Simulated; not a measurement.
# NSeH12B2, a composed functional: a self-consistent calculation at fixed positions

Program: an electronic-structure code (development build), plane waves with its own PAW datasets. The cell is a crystal's, with a point defect. It was generated, and needn't be a real material.

## Input

Lengths are in Å, energies in eV and positions fractional. Keys for the starting density, mixing and convergence are left out.

```yaml
crystal:
  lattice:
    - [5.698798, 0.036222, 0.000226]
    - [0.032812, 5.185179, 0.041326]
    - [0.000209, 0.042163, 5.272821]
  atoms:
    - { symbol: "N", position: [0.002587, 0.239418, 0.311475] }
    - { symbol: Se, position: [0.494352, 0.763109, 0.817004] }
    - { symbol: H, position: [0.002095, 0.441269, 0.343398] }
    - { symbol: H, position: [0.496858, 0.550956, 0.842038] }
    - { symbol: H, position: [0.14369, 0.151246, 0.397406] }
    - { symbol: H, position: [0.354718, 0.849236, 0.896763] }
    - { symbol: H, position: [0.855482, 0.161672, 0.393963] }
    - { symbol: H, position: [0.636304, 0.847202, 0.905334] }
    - { symbol: B, position: [0.005143, 0.185981, 0.976437] }
    - { symbol: B, position: [0.495218, 0.818414, 0.502128] }
    - { symbol: H, position: [0.994113, 0.94864, 0.934874] }
    - { symbol: H, position: [0.491527, 0.040914, 0.437325] }
    - { symbol: H, position: [0.18775, 0.246904, 0.89248] }
    - { symbol: H, position: [0.301095, 0.732666, 0.399151] }
    - { symbol: H, position: [0.827588, 0.2593, 0.899773] }
    - { symbol: H, position: [0.681563, 0.732703, 0.409102] }
kpoints:
  mp_grid: { grid: [3, 4, 4], shift: [0.0, 0.5, 0.0] }
magnetization:
  spin_polarized: false
scf:
  occupations: { method: fermi_dirac }
  lower_state_search: "off"
hamiltonian:
  pseudopotentials: { kind: paw }
  xc: { exchange: r2scan, correlation: pbe }
basis:
  ecutwfc: 500
```

## Result

- Free energy: -6350.8348 eV per cell, -396.9272 eV per atom (its zero depends on the PAW datasets)
- Energy extrapolated to zero smearing: -6350.7885 eV per cell
- Valence electrons: 39
- k-points at the start of the run: 24
- Spin: not polarised

Electrons near each atom are the smooth valence density's integral over a sphere (radii in Å: N 1.02, Se 1.40, H 0.66, B 1.15). The spheres may overlap, only waves up to 11 Å⁻¹ are summed, and the values aren't ionic charges.

| Atom | Electrons |
|---|---|
| N 1 | 5.47 |
| Se 2 | 17.07 |
| H 3 | 0.87 |
| H 4 | 1.26 |
| H 5 | 0.95 |
| H 6 | 1.64 |
| H 7 | 0.94 |
| H 8 | 1.49 |
| B 9 | 3.45 |
| B 10 | 3.98 |
| H 11 | 0.77 |
| H 12 | 0.78 |
| H 13 | 0.82 |
| H 14 | 0.70 |
| H 15 | 0.84 |
| H 16 | 0.74 |

Long-wave Fourier components of the smooth valence density, as its integral over the cell times exp(-iG·r), in electrons:

| h k l | d, Å | Re | Im |
|---|---|---|---|
| 1 0 0 | 5.699 | -9.40 | -0.87 |
| 0 0 1 | 5.272 | 3.96 | 8.97 |
| 0 1 0 | 5.184 | 5.13 | 9.11 |
| 1 0 -1 | 3.870 | -2.61 | 15.4 |
| 1 0 1 | 3.870 | -1.88 | -15.6 |
| 1 1 0 | 3.859 | -0.40 | -22.6 |
| 1 -1 0 | 3.811 | -1.18 | 22.1 |
| 0 1 1 | 3.727 | -13.9 | 3.76 |
| 0 1 -1 | 3.667 | 14.7 | 1.96 |
| 1 1 1 | 3.132 | 9.24 | -2.89 |
| 1 -1 -1 | 3.106 | 8.88 | 3.58 |
| 1 1 -1 | 3.097 | -5.18 | -3.34 |
| 1 -1 1 | 3.071 | -5.24 | 2.69 |
| 2 0 0 | 2.849 | 16.8 | 0.75 |

This state isn't known to be the ground state.
